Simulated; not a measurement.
# Te3Sb2, a composed functional: a self-consistent calculation at fixed positions

Program: an electronic-structure code (development build), plane waves with its own PAW datasets. The cell is a crystal's, with a point defect. It was generated, and needn't be a real material.

## Input

Lengths are in Å, energies in eV and positions fractional. Keys for the starting density, mixing and convergence are left out.

```yaml
crystal:
  lattice:
    - [2.107529, 3.667404, 0.007151]
    - [-2.112386, 3.670208, 0.019546]
    - [-0.027893, -2.409172, 10.111784]
  atoms:
    - { symbol: Te, position: [0.410562, 0.389583, 0.193692] }
    - { symbol: Sb, position: [0.639696, 0.574715, 0.805215] }
    - { symbol: Sb, position: [0.772222, 0.786864, 0.343327] }
    - { symbol: Te, position: [0.22821, 0.207865, 0.642591] }
    - { symbol: Te, position: [0.97383, 0.008596, 1.9e-05] }
kpoints:
  mp_grid: { grid: [5, 5, 2], shift: [0.5, 0.5, 0.0] }
magnetization:
  spin_polarized: false
scf:
  occupations: { method: cold, width: 0.0457 }
  lower_state_search: "off"
hamiltonian:
  pseudopotentials: { kind: paw }
  xc:
    exchange: { pbe: { weight: 1.0, kappa: 1.263, mu: 0.2207 } }
    correlation: { pbe: { weight: 1.0, beta: 0.0879 } }
basis:
  ecutwfc: 420
```

## Result

- Free energy: -33907.4573 eV per cell, -6781.4915 eV per atom (its zero depends on the PAW datasets)
- Energy extrapolated to zero smearing: -33907.4573 eV per cell
- Valence electrons: 78
- k-points at the start of the run: 26
- Spin: not polarised

Electrons near each atom are the smooth valence density's integral over a sphere (radii in Å: Te 1.40, Sb 1.40). The spheres may overlap, only waves up to 11 Å⁻¹ are summed, and the values aren't ionic charges.

| Atom | Electrons |
|---|---|
| Te 1 | 14.06 |
| Sb 2 | 12.96 |
| Sb 3 | 13.03 |
| Te 4 | 14.07 |
| Te 5 | 14.10 |

Long-wave Fourier components of the smooth valence density, as its integral over the cell times exp(-iG·r), in electrons:

| h k l | d, Å | Re | Im |
|---|---|---|---|
| 0 0 1 | 10.120 | 7.89 | -0.82 |
| 0 0 2 | 5.060 | -13.5 | -2.18 |
| 1 1 -1 | 3.639 | -1.08 | 2.92 |
| 0 1 0 | 3.638 | -1.31 | -3.46 |
| 1 0 0 | 3.629 | -2.00 | 3.09 |
| 1 1 0 | 3.572 | -3.07 | 1.04 |
| 1 0 -1 | 3.555 | -0.46 | 1.11 |
| 0 1 -1 | 3.551 | -3.76 | 0.05 |
| 0 0 3 | 3.373 | 11.8 | 2.85 |
| 0 1 1 | 3.308 | 6.98 | -0.76 |
| 1 1 -2 | 3.294 | 6.49 | 0.23 |
| 1 0 1 | 3.292 | 7.17 | 5.59 |
| 1 1 1 | 3.150 | 44.7 | 0.96 |
| 1 0 -2 | 3.134 | 45.1 | -2.69 |

This state isn't known to be the ground state.
